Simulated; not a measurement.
# Tm3In3Au3, a composed functional: a self-consistent calculation at fixed positions

Program: an electronic-structure code (development build), plane waves with its own PAW datasets. The cell is a known structure type with other elements put in, at an estimated volume. It was generated, and needn't be a real material.

## Input

Lengths are in Å, energies in eV and positions fractional. Keys for the starting density, mixing and convergence are left out.

```yaml
crystal:
  lattice:
    - [3.785982, 6.55751, 0.0]
    - [-3.785982, 6.55751, 0.0]
    - [0.0, 0.0, 3.820969]
  atoms:
    - { symbol: Tm, position: [0.585, 0.415, 0.5] }
    - { symbol: Tm, position: [0.415, 0.0, 0.5] }
    - { symbol: Tm, position: [0.0, 0.585, 0.5] }
    - { symbol: In, position: [0.245, 0.755, 0.0] }
    - { symbol: In, position: [0.755, 0.0, 0.0] }
    - { symbol: In, position: [0.0, 0.245, 0.0] }
    - { symbol: Au, position: [0.3333, 0.3334, 0.0] }
    - { symbol: Au, position: [0.6667, 0.6666, 0.0] }
    - { symbol: Au, position: [0.0, 0.0, 0.5] }
kpoints:
  mp_grid: { grid: [3, 3, 5], shift: [0.0, 0.0, 0.0] }
magnetization:
  spin_polarized: false
scf:
  occupations: { method: fermi_dirac, width: 0.0185 }
  lower_state_search: "off"
hamiltonian:
  pseudopotentials: { kind: paw }
  xc:
    exchange: { pbe: { weight: 1.0, kappa: 1.28, mu: 0.2217 } }
    correlation: pbesol
basis:
  ecutwfc: 420
```

## Result

- Free energy: -95199.1245 eV per cell, -10577.6805 eV per atom (its zero depends on the PAW datasets)
- Energy extrapolated to zero smearing: -95199.0938 eV per cell
- Valence electrons: 165
- k-points at the start of the run: 12
- Spin: not polarised

Electrons near each atom are the smooth valence density's integral over a sphere (radii in Å: Tm 1.40, In 1.40, Au 1.40). The spheres may overlap, only waves up to 11 Å⁻¹ are summed, and the values aren't ionic charges.

| Atom | Electrons |
|---|---|
| Tm 1 | 20.94 |
| Tm 2 | 20.94 |
| Tm 3 | 20.94 |
| In 4 | 11.68 |
| In 5 | 11.68 |
| In 6 | 11.68 |
| Au 7 | 17.99 |
| Au 8 | 17.99 |
| Au 9 | 18.26 |

Long-wave Fourier components of the smooth valence density, as its integral over the cell times exp(-iG·r), in electrons:

| h k l | d, Å | Re | Im |
|---|---|---|---|
| 0 1 0 | 6.558 | -2.98 | 0.00 |
| 1 0 0 | 6.558 | -2.96 | 0.00 |
| 1 1 0 | 6.558 | -2.96 | 0.00 |
| 0 0 1 | 3.821 | -12.1 | 0.00 |
| 1 -1 0 | 3.786 | 11.3 | -16.1 |
| 1 2 0 | 3.786 | 11.3 | -16.1 |
| 2 1 0 | 3.786 | 11.3 | 16.1 |
| 0 1 1 | 3.301 | -4.70 | 0.00 |
| 0 1 -1 | 3.301 | -4.70 | 0.00 |
| 1 0 1 | 3.301 | -4.69 | 0.00 |
| 1 0 -1 | 3.301 | -4.69 | 0.00 |
| 1 1 1 | 3.301 | -4.69 | 0.00 |
| 1 1 -1 | 3.301 | -4.69 | 0.00 |
| 0 2 0 | 3.279 | 24.4 | 0.00 |

This state isn't known to be the ground state.
